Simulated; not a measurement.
# H3LiEu, a composed functional: a self-consistent calculation at fixed positions

Program: an electronic-structure code (development build), plane waves with its own PAW datasets. The cell is strained, with displaced atoms. It was generated, and needn't be a real material.

## Input

Lengths are in Å, energies in eV and positions fractional. Keys for the starting density, mixing and convergence are left out.

```yaml
crystal:
  lattice:
    - [3.759825, -0.000633, -0.001327]
    - [-0.000633, 3.758539, 0.001135]
    - [-0.001327, 0.001135, 3.758977]
  atoms:
    - { symbol: H, position: [0.505494, 0.032991, 0.002613], spin: 0.0 }
    - { symbol: H, position: [0.018657, 0.522587, 0.021512], spin: 0.0 }
    - { symbol: H, position: [0.976858, 0.983613, 0.508706], spin: 0.0 }
    - { symbol: Li, position: [0.044783, 0.980985, 0.006269], spin: 0.0 }
    - { symbol: Eu, position: [0.519216, 0.527949, 0.536881], spin: 7.0 }
kpoints:
  mp_grid: { grid: [3, 3, 3], shift: [0, 0, 0] }
magnetization:
  spin_polarized: true
scf:
  occupations: { method: fermi_dirac, width: 0.0116 }
hamiltonian:
  pseudopotentials: { kind: paw }
  xc: { exchange: pbe, correlation: pbe, exx: { coeff: 0.123 } }
basis:
  ecutwfc: 420
```

## Result

The hybrid ran on the mesh above. Its free energy and density were then corrected to a 5×5×5 mesh, by adding the change that a PBE run showed between the two meshes.

- Free energy: -9021.7624 eV per cell, -1804.3525 eV per atom (its zero depends on the PAW datasets)
- Valence electrons: 23
- k-points at the start of the run: 14
- Spin: collinear
- Total spin moment of the cell: about 7.0 μB

Electrons near each atom are the smooth valence density's integral over a sphere (radii in Å: H 0.66, Li 1.40, Eu 1.40). The spheres may overlap, only waves up to 11 Å⁻¹ are summed, and the values aren't ionic charges. The spin moments are the program's own, from other spheres that don't overlap.

| Atom | Electrons | Spin moment, μB |
|---|---|---|
| H 1 | 0.66 | -0.02 |
| H 2 | 0.66 | -0.02 |
| H 3 | 0.65 | -0.02 |
| Li 4 | 3.21 | 0.00 |
| Eu 5 | 14.83 | 6.69 |

Long-wave Fourier components of the smooth valence density, as its integral over the cell times exp(-iG·r), in electrons:

| h k l | d, Å | Re | Im |
|---|---|---|---|
| 1 0 0 | 3.760 | -8.55 | 0.85 |
| 0 0 1 | 3.759 | -8.24 | 2.50 |
| 0 1 0 | 3.759 | -8.39 | 2.33 |
| 1 0 -1 | 2.659 | 9.73 | 0.42 |
| 0 1 1 | 2.659 | 9.11 | -3.31 |
| 1 -1 0 | 2.659 | 9.67 | -0.33 |
| 1 1 0 | 2.658 | 9.42 | -2.30 |
| 1 0 1 | 2.657 | 9.16 | -3.79 |
| 0 1 -1 | 2.657 | 9.77 | 0.53 |
| 1 -1 -1 | 2.171 | -6.78 | -2.75 |
| 1 1 -1 | 2.170 | -6.92 | 0.27 |
| 1 1 1 | 2.170 | -6.00 | 3.38 |
| 1 -1 1 | 2.170 | -7.00 | 0.51 |
| 2 0 0 | 1.880 | 7.76 | -2.06 |

This state isn't known to be the ground state.
